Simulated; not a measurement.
# Fe4C4O12, PBE +U: a self-consistent calculation at fixed positions

Program: an electronic-structure code (development build), plane waves with its own PAW datasets. The cell matches entry 9015828 of the Crystallography Open Database, at 1.041 times its volume per atom.

## Input

Lengths are in Å, energies in eV and positions fractional. Keys for the starting density, mixing and convergence are left out.

```yaml
crystal:
  lattice:
    - [2.28942372, 1.32179508, 4.54608202]
    - [-2.28942372, 1.32179508, 4.54608202]
    - [0.0, -5.2872006, 9.09216403]
  atoms:
    - { symbol: Fe, position: [0.0, 0.0, 0.0], spin: 4.0 }
    - { symbol: Fe, position: [0.0, 0.0, 0.5], spin: 4.0 }
    - { symbol: Fe, position: [0.5, 0.5, 0.25], spin: -4.0 }
    - { symbol: Fe, position: [0.5, 0.5, 0.75], spin: -4.0 }
    - { symbol: C, position: [0.25, 0.25, 0.125] }
    - { symbol: C, position: [0.25, 0.25, 0.625] }
    - { symbol: C, position: [0.75, 0.75, 0.375] }
    - { symbol: C, position: [0.75, 0.75, 0.875] }
    - { symbol: O, position: [0.528, 0.972, 0.125] }
    - { symbol: O, position: [0.528, 0.972, 0.625] }
    - { symbol: O, position: [0.25, 0.528, 0.486] }
    - { symbol: O, position: [0.25, 0.528, 0.986] }
    - { symbol: O, position: [0.972, 0.25, 0.264] }
    - { symbol: O, position: [0.972, 0.25, 0.764] }
    - { symbol: O, position: [0.472, 0.028, 0.375] }
    - { symbol: O, position: [0.472, 0.028, 0.875] }
    - { symbol: O, position: [0.75, 0.472, 0.014] }
    - { symbol: O, position: [0.75, 0.472, 0.514] }
    - { symbol: O, position: [0.028, 0.75, 0.236] }
    - { symbol: O, position: [0.028, 0.75, 0.736] }
kpoints:
  mp_grid: { grid: [5, 5, 3], shift: [0.5, 0.5, 0.5] }
magnetization:
  spin_polarized: true
scf:
  occupations: { method: fermi_dirac }
hamiltonian:
  pseudopotentials: { kind: paw }
  xc: pbe
  hubbard: { projectors: atomic, sites: [{ species: Fe, l: d, u_eff: 1.12 }] }
basis:
  ecutwfc: 420
```

## Result

- Free energy: -25724.6559 eV per cell, -1286.2328 eV per atom (its zero depends on the PAW datasets)
- Energy extrapolated to zero smearing: -25724.6439 eV per cell
- Valence electrons: 152
- k-points at the start of the run: 38
- Spin: collinear
- Total spin moment of the cell: about 0.0 μB

Electrons near each atom are the smooth valence density's integral over a sphere (radii in Å: Fe 1.40, C 1.06, O 0.95). The spheres may overlap, only waves up to 11 Å⁻¹ are summed, and the values aren't ionic charges. The spin moments are the program's own, from other spheres that don't overlap.

| Atom | Electrons | Spin moment, μB |
|---|---|---|
| Fe 1 | 15.96 | 3.24 |
| Fe 2 | 15.96 | 3.24 |
| Fe 3 | 15.96 | -3.24 |
| Fe 4 | 15.96 | -3.24 |
| C 5 | 6.15 | 0.00 |
| C 6 | 6.15 | 0.00 |
| C 7 | 6.15 | 0.00 |
| C 8 | 6.15 | 0.00 |
| O 9 | 6.06 | 0.00 |
| O 10 | 6.06 | 0.00 |
| O 11 | 6.06 | 0.00 |
| O 12 | 6.06 | 0.00 |
| O 13 | 6.06 | 0.00 |
| O 14 | 6.06 | 0.00 |
| O 15 | 6.06 | 0.00 |
| O 16 | 6.06 | 0.00 |
| O 17 | 6.06 | 0.00 |
| O 18 | 6.06 | 0.00 |
| O 19 | 6.06 | 0.00 |
| O 20 | 6.06 | 0.00 |

Long-wave Fourier components of the smooth valence density, as its integral over the cell times exp(-iG·r), in electrons:

| h k l | d, Å | Re | Im |
|---|---|---|---|
| 0 1 0 | 3.808 | 0.06 | 0.00 |
| 0 0 2 | 3.808 | -0.06 | 0.00 |
| 1 0 2 | 3.428 | 26.9 | 0.00 |
| 0 1 2 | 3.428 | 26.7 | 0.00 |
| 1 1 0 | 3.428 | 26.9 | 0.00 |
| 1 1 4 | 2.585 | 58.7 | 0.00 |
| 2 1 2 | 2.585 | 58.8 | 0.00 |
| 1 2 2 | 2.585 | 58.7 | 0.00 |
| 1 -1 0 | 2.289 | 24.9 | 0.00 |
| 1 0 -2 | 2.289 | 24.9 | 0.00 |
| 0 1 -2 | 2.289 | 25.1 | 0.00 |
| 2 2 4 | 2.273 | -10.2 | 0.00 |
| 2 1 4 | 2.247 | -0.36 | 0.00 |
| 2 2 2 | 2.247 | 0.36 | 0.00 |

This state isn't known to be the ground state.
